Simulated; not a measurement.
# Se2Ti2, PBE: a self-consistent calculation at fixed positions

Program: an electronic-structure code (development build), plane waves with its own PAW datasets. The cell is a known structure type with other elements put in, at an estimated volume. It was generated, and needn't be a real material.

## Input

Lengths are in Å, energies in eV and positions fractional. Keys for the starting density, mixing and convergence are left out.

```yaml
crystal:
  lattice:
    - [0.0, 3.556383, 0.0]
    - [4.055907, -1.778191, 0.0]
    - [1.678859, 0.0, -5.843341]
  atoms:
    - { symbol: Se, position: [0.162, 0.324, 0.268] }
    - { symbol: Se, position: [0.838, 0.676, 0.732] }
    - { symbol: Ti, position: [0.5, 0.0, 0.5] }
    - { symbol: Ti, position: [0.0, 0.0, 0.0] }
kpoints:
  mp_grid: { grid: [6, 5, 3], shift: [0.0, 0.5, 0.5] }
magnetization:
  spin_polarized: false
scf:
  occupations: { method: fermi_dirac }
  lower_state_search: "off"
hamiltonian:
  pseudopotentials: { kind: paw }
  xc: pbe
basis:
  ecutwfc: 420
```

## Result

- Free energy: -15938.6138 eV per cell, -3984.6534 eV per atom (its zero depends on the PAW datasets)
- Energy extrapolated to zero smearing: -15938.5024 eV per cell
- Valence electrons: 56
- k-points at the start of the run: 46
- Spin: not polarised

Electrons near each atom are the smooth valence density's integral over a sphere (radii in Å: Se 1.40, Ti 1.40). The spheres may overlap, only waves up to 11 Å⁻¹ are summed, and the values aren't ionic charges.

| Atom | Electrons |
|---|---|
| Se 1 | 15.33 |
| Se 2 | 15.33 |
| Ti 3 | 11.08 |
| Ti 4 | 10.82 |

Long-wave Fourier components of the smooth valence density, as its integral over the cell times exp(-iG·r), in electrons:

| h k l | d, Å | Re | Im |
|---|---|---|---|
| 0 0 1 | 5.843 | -3.23 | 0.00 |
| 0 1 0 | 3.898 | 6.18 | 0.00 |
| 0 1 1 | 3.757 | -20.8 | 0.00 |
| 1 0 0 | 3.236 | 12.0 | 0.00 |
| 1 -1 0 | 3.236 | 12.0 | 0.00 |
| 1 0 1 | 2.979 | -5.25 | 0.00 |
| 1 -1 -1 | 2.979 | -5.25 | 0.00 |
| 0 0 2 | 2.922 | -6.70 | 0.00 |
| 0 1 -1 | 2.895 | 20.2 | 0.00 |
| 0 1 2 | 2.727 | 26.3 | 0.00 |
| 1 0 -1 | 2.702 | 29.2 | 0.00 |
| 1 -1 1 | 2.702 | 29.2 | 0.00 |
| 1 -1 -2 | 2.304 | -5.81 | 0.00 |
| 1 0 2 | 2.304 | -5.81 | 0.00 |

This state isn't known to be the ground state.
